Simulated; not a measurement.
# Cs2Cu4P6, r2SCAN: a self-consistent calculation at fixed positions

Program: an electronic-structure code (development build), plane waves with its own PAW datasets. The cell is a known structure type with other elements put in, at an estimated volume. It was generated, and needn't be a real material.

## Input

Lengths are in Å, energies in eV and positions fractional. Keys for the starting density, mixing and convergence are left out.

```yaml
crystal:
  lattice:
    - [4.51039532, 5.64199292, 0.0]
    - [4.51039532, -5.64199292, 0.0]
    - [0.0, 0.0, -5.31237754]
  atoms:
    - { symbol: Cs, position: [0.678, 0.322, 0.75] }
    - { symbol: Cs, position: [0.322, 0.678, 0.25] }
    - { symbol: Cu, position: [0.844, 0.844, 0.0] }
    - { symbol: Cu, position: [0.156, 0.156, 0.5] }
    - { symbol: Cu, position: [0.156, 0.156, 0.0] }
    - { symbol: Cu, position: [0.844, 0.844, 0.5] }
    - { symbol: P, position: [0.1181, 0.8819, 0.75] }
    - { symbol: P, position: [0.8819, 0.1181, 0.25] }
    - { symbol: P, position: [0.596, 0.8332, 0.75] }
    - { symbol: P, position: [0.404, 0.1668, 0.25] }
    - { symbol: P, position: [0.8332, 0.596, 0.25] }
    - { symbol: P, position: [0.1668, 0.404, 0.75] }
kpoints:
  mp_grid: { grid: [3, 3, 4], shift: [0.5, 0.5, 0.5] }
magnetization:
  spin_polarized: false
scf:
  occupations: { method: fermi_dirac }
  lower_state_search: "off"
hamiltonian:
  pseudopotentials: { kind: paw }
  xc: r2scan
basis:
  ecutwfc: 500
```

## Result

- Free energy: -42449.1293 eV per cell, -3537.4274 eV per atom (its zero depends on the PAW datasets)
- Energy extrapolated to zero smearing: -42449.0036 eV per cell
- Valence electrons: 124
- k-points at the start of the run: 8
- Spin: not polarised

Electrons near each atom are the smooth valence density's integral over a sphere (radii in Å: Cs 1.40, Cu 1.40, P 1.39). The spheres may overlap, only waves up to 11 Å⁻¹ are summed, and the values aren't ionic charges.

| Atom | Electrons |
|---|---|
| Cs 1 | 6.72 |
| Cs 2 | 6.72 |
| Cu 3 | 19.02 |
| Cu 4 | 19.02 |
| Cu 5 | 19.02 |
| Cu 6 | 19.02 |
| P 7 | 4.40 |
| P 8 | 4.40 |
| P 9 | 4.36 |
| P 10 | 4.36 |
| P 11 | 4.36 |
| P 12 | 4.36 |

Long-wave Fourier components of the smooth valence density, as its integral over the cell times exp(-iG·r), in electrons:

| h k l | d, Å | Re | Im |
|---|---|---|---|
| 0 1 0 | 7.046 | 37.1 | 0.00 |
| 1 0 0 | 7.046 | 37.1 | 0.00 |
| 1 -1 0 | 5.642 | 63.6 | 0.00 |
| 1 1 0 | 4.510 | -19.9 | 0.00 |
| 0 1 1 | 4.242 | 3.19 | 0.00 |
| 0 1 -1 | 4.242 | -3.19 | 0.00 |
| 1 0 1 | 4.242 | -3.19 | 0.00 |
| 1 0 -1 | 4.242 | 3.19 | 0.00 |
| 1 -1 1 | 3.868 | 1.62 | 0.00 |
| 1 -1 -1 | 3.868 | -1.62 | 0.00 |
| 0 2 0 | 3.523 | -28.7 | 0.00 |
| 2 0 0 | 3.523 | -28.7 | 0.00 |
| 1 -2 0 | 3.472 | 40.3 | 0.00 |
| 2 -1 0 | 3.472 | 40.3 | 0.00 |

This state isn't known to be the ground state.
